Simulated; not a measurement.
# Cl12Ir4, r2SCAN: a self-consistent calculation at fixed positions

Program: an electronic-structure code (development build), plane waves with its own PAW datasets. The cell matches entry 1534192 of the Crystallography Open Database, at 1.044 times its volume per atom.

## Input

Lengths are in Å, energies in eV and positions fractional. Keys for the starting density, mixing and convergence are left out.

```yaml
crystal:
  lattice:
    - [-3.524939, 4.975489, 0.0]
    - [3.524939, 0.0, 10.559601]
    - [3.524939, 4.975489, 0.0]
  atoms:
    - { symbol: Cl, position: [0.2784, 0.0746, 0.4476] }
    - { symbol: Cl, position: [0.7962, 0.0746, 0.9778] }
    - { symbol: Cl, position: [0.9778, 0.4254, 0.7962] }
    - { symbol: Cl, position: [0.4476, 0.4254, 0.2784] }
    - { symbol: Cl, position: [0.7216, 0.9254, 0.5524] }
    - { symbol: Cl, position: [0.2038, 0.9254, 0.0222] }
    - { symbol: Cl, position: [0.0222, 0.5746, 0.2038] }
    - { symbol: Cl, position: [0.5524, 0.5746, 0.7216] }
    - { symbol: Ir, position: [0.04164, 0.08328, 0.20836] }
    - { symbol: Ir, position: [0.20836, 0.41672, 0.04164] }
    - { symbol: Ir, position: [0.95836, 0.91672, 0.79164] }
    - { symbol: Ir, position: [0.79164, 0.58328, 0.95836] }
    - { symbol: Cl, position: [0.3445, 0.25, 0.9055] }
    - { symbol: Cl, position: [0.9055, 0.25, 0.3445] }
    - { symbol: Cl, position: [0.6555, 0.75, 0.0945] }
    - { symbol: Cl, position: [0.0945, 0.75, 0.6555] }
kpoints:
  mp_grid: { grid: [3, 2, 3], shift: [0.0, 0.5, 0.0] }
magnetization:
  spin_polarized: false
scf:
  occupations: { method: gaussian, width: 0.0957 }
  lower_state_search: "off"
hamiltonian:
  pseudopotentials: { kind: paw }
  xc: r2scan
basis:
  ecutwfc: 500
```

## Result

- Free energy: -60808.2921 eV per cell, -3800.5183 eV per atom (its zero depends on the PAW datasets)
- Energy extrapolated to zero smearing: -60808.2921 eV per cell
- Valence electrons: 152
- k-points at the start of the run: 6
- Spin: not polarised

Electrons near each atom are the smooth valence density's integral over a sphere (radii in Å: Cl 1.28, Ir 1.40). The spheres may overlap, only waves up to 11 Å⁻¹ are summed, and the values aren't ionic charges.

| Atom | Electrons |
|---|---|
| Cl 1 | 6.25 |
| Cl 2 | 6.25 |
| Cl 3 | 6.25 |
| Cl 4 | 6.25 |
| Cl 5 | 6.25 |
| Cl 6 | 6.25 |
| Cl 7 | 6.25 |
| Cl 8 | 6.25 |
| Ir 9 | 15.99 |
| Ir 10 | 15.99 |
| Ir 11 | 15.99 |
| Ir 12 | 15.99 |
| Cl 13 | 6.30 |
| Cl 14 | 6.30 |
| Cl 15 | 6.30 |
| Cl 16 | 6.30 |

Long-wave Fourier components of the smooth valence density, as its integral over the cell times exp(-iG·r), in electrons:

| h k l | d, Å | Re | Im |
|---|---|---|---|
| 0 0 1 | 5.550 | 39.6 | 0.00 |
| 0 1 1 | 5.550 | -39.6 | 0.00 |
| 1 0 0 | 5.550 | 39.6 | 0.00 |
| 1 -1 0 | 5.550 | 39.6 | 0.00 |
| 0 2 0 | 5.280 | 31.9 | 0.00 |
| 1 1 1 | 4.501 | -28.1 | 0.00 |
| 1 -1 1 | 4.501 | 28.1 | 0.00 |
| 0 1 -1 | 4.455 | 3.04 | 0.00 |
| 0 2 1 | 4.455 | -3.04 | 0.00 |
| 1 1 0 | 4.455 | -3.04 | 0.00 |
| 1 -2 0 | 4.455 | -3.04 | 0.00 |
| 0 2 -1 | 3.405 | 26.4 | 0.00 |
| 0 3 1 | 3.405 | -26.4 | 0.00 |
| 1 2 0 | 3.405 | 26.4 | 0.00 |

This state isn't known to be the ground state.
